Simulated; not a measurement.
# As4Ga2Zn2, r2SCAN: a self-consistent calculation at fixed positions

Program: an electronic-structure code (development build), plane waves with its own PAW datasets. The cell is a known structure type with other elements put in, then strained and with its atoms displaced. It was generated, and needn't be a real material.

## Input

Lengths are in Å, energies in eV and positions fractional. Keys for the starting density, mixing and convergence are left out.

```yaml
crystal:
  lattice:
    - [-0.076115, 5.993518, -0.070248]
    - [5.878814, -0.076115, 0.020581]
    - [2.881113, 3.027773, -5.619205]
  atoms:
    - { symbol: As, position: [0.411605, 0.401682, 0.745979] }
    - { symbol: As, position: [0.589915, 0.159226, 0.275797] }
    - { symbol: As, position: [0.88659, 0.82117, 0.766334] }
    - { symbol: As, position: [0.118746, 0.624197, 0.27909] }
    - { symbol: Ga, position: [0.490432, 0.542696, 0.996885] }
    - { symbol: Ga, position: [0.251243, 0.776105, 0.498546] }
    - { symbol: Zn, position: [0.012155, 0.984062, 0.00512] }
    - { symbol: Zn, position: [0.720042, 0.276637, 0.4797] }
kpoints:
  mp_grid: { grid: [4, 4, 3], shift: [0.0, 0.0, 0.5] }
magnetization:
  spin_polarized: false
scf:
  occupations: { method: fermi_dirac, width: 0.1217 }
  lower_state_search: "off"
hamiltonian:
  pseudopotentials: { kind: paw }
  xc: r2scan
basis:
  ecutwfc: 500
```

## Result

- Free energy: -33690.3638 eV per cell, -4211.2955 eV per atom (its zero depends on the PAW datasets)
- Energy extrapolated to zero smearing: -33690.2569 eV per cell
- Valence electrons: 110
- k-points at the start of the run: 26
- Spin: not polarised

Electrons near each atom are the smooth valence density's integral over a sphere (radii in Å: As 1.40, Ga 1.40, Zn 1.40). The spheres may overlap, only waves up to 11 Å⁻¹ are summed, and the values aren't ionic charges.

| Atom | Electrons |
|---|---|
| As 1 | 14.04 |
| As 2 | 14.16 |
| As 3 | 14.19 |
| As 4 | 14.13 |
| Ga 5 | 12.20 |
| Ga 6 | 12.20 |
| Zn 7 | 11.02 |
| Zn 8 | 11.43 |

Long-wave Fourier components of the smooth valence density, as its integral over the cell times exp(-iG·r), in electrons:

| h k l | d, Å | Re | Im |
|---|---|---|---|
| 0 0 1 | 5.593 | -3.41 | -1.24 |
| 1 0 1 | 5.335 | 0.31 | 1.03 |
| 1 0 0 | 5.229 | -5.46 | -2.67 |
| 0 1 0 | 5.217 | -7.51 | 7.15 |
| 0 1 1 | 5.189 | -6.30 | 1.43 |
| 1 -1 0 | 4.250 | 0.12 | -14.4 |
| 1 1 1 | 4.143 | 0.79 | -2.88 |
| 1 -1 1 | 3.420 | 39.7 | 48.9 |
| 1 -1 -1 | 3.349 | 40.2 | -35.4 |
| 1 1 2 | 3.348 | 26.5 | -42.3 |
| 1 1 0 | 3.310 | 37.2 | 38.4 |
| 1 0 2 | 3.200 | -3.02 | -1.54 |
| 0 1 -1 | 3.158 | 6.45 | 6.41 |
| 0 1 2 | 3.139 | 5.30 | 1.81 |

This state isn't known to be the ground state.
